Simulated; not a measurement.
# Tm2Tl2, PBE: a self-consistent calculation at fixed positions

Program: an electronic-structure code (development build), plane waves with its own PAW datasets. The cell matches entry 1527556 of the Crystallography Open Database, at 1.029 times its volume per atom.

## Input

Lengths are in Å, energies in eV and positions fractional. Keys for the starting density, mixing and convergence are left out.

```yaml
crystal:
  lattice:
    - [3.74683922, 0.0, 0.0]
    - [0.0, 3.74683922, 0.0]
    - [0.0, 0.0, 7.49367845]
  atoms:
    - { symbol: Tm, position: [0.5, 0.5, 0.25] }
    - { symbol: Tm, position: [0.5, 0.5, 0.75] }
    - { symbol: Tl, position: [0.0, 0.0, 0.0] }
    - { symbol: Tl, position: [0.0, 0.0, 0.5] }
kpoints:
  mp_grid: { grid: [5, 5, 3], shift: [0.5, 0.5, 0.0] }
magnetization:
  spin_polarized: true
scf:
  occupations: { method: fermi_dirac }
hamiltonian:
  pseudopotentials: { kind: paw }
  xc: pbe
basis:
  ecutwfc: 420
```

## Result

- Free energy: -48713.2925 eV per cell, -12178.3231 eV per atom (its zero depends on the PAW datasets)
- Energy extrapolated to zero smearing: -48713.0642 eV per cell
- Valence electrons: 72
- k-points at the start of the run: 38 (the crystal's symmetry wasn't imposed)
- Spin: collinear
- Total spin moment of the cell: about 2.5 μB

Electrons near each atom are the smooth valence density's integral over a sphere (radii in Å: Tm 1.40, Tl 1.40). The spheres may overlap, only waves up to 11 Å⁻¹ are summed, and the values aren't ionic charges. The spin moments are the program's own, from other spheres that don't overlap.

| Atom | Electrons | Spin moment, μB |
|---|---|---|
| Tm 1 | 20.89 | 1.24 |
| Tm 2 | 20.89 | 1.24 |
| Tl 3 | 11.43 | 0.00 |
| Tl 4 | 11.43 | 0.00 |

Long-wave Fourier components of the smooth valence density, as its integral over the cell times exp(-iG·r), in electrons:

| h k l | d, Å | Re | Im |
|---|---|---|---|
| 0 0 2 | 3.747 | -18.1 | 0.00 |
| 0 1 0 | 3.747 | -18.1 | 0.00 |
| 1 0 0 | 3.747 | -18.1 | 0.00 |
| 0 1 2 | 2.649 | 41.0 | 0.00 |
| 0 1 -2 | 2.649 | 41.0 | 0.00 |
| 1 0 2 | 2.649 | 41.0 | 0.00 |
| 1 0 -2 | 2.649 | 41.0 | 0.00 |
| 1 1 0 | 2.649 | 41.0 | 0.00 |
| 1 -1 0 | 2.649 | 41.0 | 0.00 |
| 1 1 2 | 2.163 | -16.6 | 0.00 |
| 1 1 -2 | 2.163 | -16.6 | 0.00 |
| 1 -1 2 | 2.163 | -16.6 | 0.00 |
| 1 -1 -2 | 2.163 | -16.6 | 0.00 |
| 0 0 4 | 1.873 | 28.4 | 0.00 |

This state isn't known to be the ground state. An open f shell has many self-consistent states, and a run often ends in a higher one.
